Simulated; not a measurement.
# Pd2MoMgO6, PBE with spin-orbit coupling: a self-consistent calculation at fixed positions

Program: an electronic-structure code (development build), plane waves with its own PAW datasets. The cell is a known structure type with other elements put in, then strained and with its atoms displaced. It was generated, and needn't be a real material.

## Input

Lengths are in Å, energies in eV and positions fractional. Keys for the starting density, mixing and convergence are left out.

```yaml
crystal:
  lattice:
    - [-0.068778, 4.998382, 0.088562]
    - [4.955088, -0.069114, 0.062142]
    - [2.397257, 2.401086, -3.531782]
  atoms:
    - { symbol: Pd, position: [0.246931, 0.750412, 0.504786] }
    - { symbol: Pd, position: [0.764807, 0.254714, 0.488057] }
    - { symbol: Mo, position: [0.998409, 0.00231, 0.000677] }
    - { symbol: Mg, position: [0.492536, 0.497666, 0.004905] }
    - { symbol: O, position: [0.255114, 0.228694, 0.514632] }
    - { symbol: O, position: [0.753269, 0.768082, 0.487919] }
    - { symbol: O, position: [0.210093, 0.274048, 0.01206] }
    - { symbol: O, position: [0.791913, 0.734746, 0.985224] }
    - { symbol: O, position: [0.262119, 0.765118, 0.995375] }
    - { symbol: O, position: [0.731207, 0.210635, 0.010525] }
kpoints:
  mp_grid: { grid: [4, 4, 5], shift: [0.0, 0.5, 0.5] }
magnetization:
  noncollinear: true
  spin_orbit: true
scf:
  occupations: { method: fermi_dirac, width: 0.0629 }
hamiltonian:
  pseudopotentials: { kind: paw_fr }
  xc: pbe
basis:
  ecutwfc: 420
```

## Result

- Free energy: -24223.3743 eV per cell, -2422.3374 eV per atom (its zero depends on the PAW datasets)
- Energy extrapolated to zero smearing: -24223.2906 eV per cell
- Valence electrons: 96
- k-points at the start of the run: 40
- Spin: spinor wavefunctions, with every site's spin moment under 0.01 μB

Electrons near each atom are the smooth valence density's integral over a sphere (radii in Å: Pd 1.40, Mo 1.40, Mg 1.40, O 0.95). The spheres may overlap, only waves up to 11 Å⁻¹ are summed, and the values aren't ionic charges.

| Atom | Electrons |
|---|---|
| Pd 1 | 16.98 |
| Pd 2 | 16.98 |
| Mo 3 | 16.51 |
| Mg 4 | 12.26 |
| O 5 | 5.88 |
| O 6 | 5.87 |
| O 7 | 5.96 |
| O 8 | 5.96 |
| O 9 | 5.87 |
| O 10 | 5.94 |

Long-wave Fourier components of the smooth valence density, as its integral over the cell times exp(-iG·r), in electrons:

| h k l | d, Å | Re | Im |
|---|---|---|---|
| 1 0 0 | 4.176 | 4.80 | -0.39 |
| 0 1 0 | 4.133 | 2.98 | -0.07 |
| 1 0 1 | 4.038 | 3.58 | -0.11 |
| 0 1 1 | 4.033 | -0.81 | 0.06 |
| 0 0 1 | 3.604 | 0.40 | -0.89 |
| 1 -1 0 | 3.568 | -0.39 | 1.40 |
| 1 1 1 | 3.468 | 0.09 | 1.69 |
| 1 1 0 | 2.555 | 24.9 | 0.46 |
| 1 -1 -1 | 2.544 | 24.2 | 0.36 |
| 1 -1 1 | 2.527 | 24.9 | 1.33 |
| 2 0 1 | 2.497 | 25.2 | -1.09 |
| 0 2 1 | 2.476 | 25.1 | -0.96 |
| 1 1 2 | 2.447 | 24.0 | 0.60 |
| 1 0 -1 | 2.196 | -2.06 | -0.36 |

A later search on this cell and these settings reached a state 11 meV per atom lower, so the state above isn't the ground state.
